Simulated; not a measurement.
# ErNi2B2, PBE: a self-consistent calculation at fixed positions

Program: an electronic-structure code (development build), plane waves with its own PAW datasets. The cell is a known structure type with other elements put in, at an estimated volume. It was generated, and needn't be a real material.

## Input

Lengths are in Å, energies in eV and positions fractional. Keys for the starting density, mixing and convergence are left out.

```yaml
crystal:
  lattice:
    - [0.0, 3.58336708, 0.0]
    - [3.58336708, 0.0, 0.0]
    - [1.79168354, 1.79168354, -4.33619047]
  atoms:
    - { symbol: Er, position: [0.0, 0.0, 0.0], spin: 3.0 }
    - { symbol: Ni, position: [0.75, 0.25, 0.5], spin: 2.0 }
    - { symbol: Ni, position: [0.25, 0.75, 0.5], spin: 2.0 }
    - { symbol: B, position: [0.3745, 0.3745, 0.251], spin: 0.0 }
    - { symbol: B, position: [0.6255, 0.6255, 0.749], spin: 0.0 }
kpoints:
  mp_grid: { grid: [5, 5, 4], shift: [0.5, 0.5, 0.0] }
magnetization:
  spin_polarized: true
scf:
  occupations: { method: fermi_dirac, width: 0.0979 }
hamiltonian:
  pseudopotentials: { kind: paw }
  xc: pbe
basis:
  ecutwfc: 420
```

## Result

- Free energy: -24080.4655 eV per cell, -4816.0931 eV per atom (its zero depends on the PAW datasets)
- Energy extrapolated to zero smearing: -24080.3838 eV per cell
- Valence electrons: 64
- k-points at the start of the run: 51 (the crystal's symmetry wasn't imposed)
- Spin: collinear
- Total spin moment of the cell: about 2.7 μB

Electrons near each atom are the smooth valence density's integral over a sphere (radii in Å: Er 1.40, Ni 1.38, B 1.15). The spheres may overlap, only waves up to 11 Å⁻¹ are summed, and the values aren't ionic charges. The spin moments are the program's own, from other spheres that don't overlap.

| Atom | Electrons | Spin moment, μB |
|---|---|---|
| Er 1 | 20.07 | 2.69 |
| Ni 2 | 18.33 | 0.00 |
| Ni 3 | 18.33 | 0.00 |
| B 4 | 2.88 | 0.00 |
| B 5 | 2.88 | 0.00 |

Long-wave Fourier components of the smooth valence density, as its integral over the cell times exp(-iG·r), in electrons:

| h k l | d, Å | Re | Im |
|---|---|---|---|
| 0 0 1 | 4.336 | -13.6 | 0.00 |
| 0 1 0 | 3.312 | 13.1 | 0.00 |
| 0 1 1 | 3.312 | 13.1 | 0.00 |
| 1 0 0 | 3.312 | 13.1 | 0.00 |
| 1 0 1 | 3.312 | 13.1 | 0.00 |
| 1 1 1 | 2.534 | -10.1 | 0.00 |
| 1 -1 0 | 2.534 | -10.1 | 0.00 |
| 0 1 2 | 2.250 | 12.5 | 0.00 |
| 0 1 -1 | 2.250 | 12.5 | 0.00 |
| 1 0 2 | 2.250 | 12.5 | 0.00 |
| 1 0 -1 | 2.250 | 12.5 | 0.00 |
| 1 1 0 | 2.188 | 33.5 | 0.00 |
| 1 1 2 | 2.188 | 33.5 | 0.00 |
| 1 -1 1 | 2.188 | 33.5 | 0.00 |

This state isn't known to be the ground state. An open f shell has many self-consistent states, and a run often ends in a higher one.
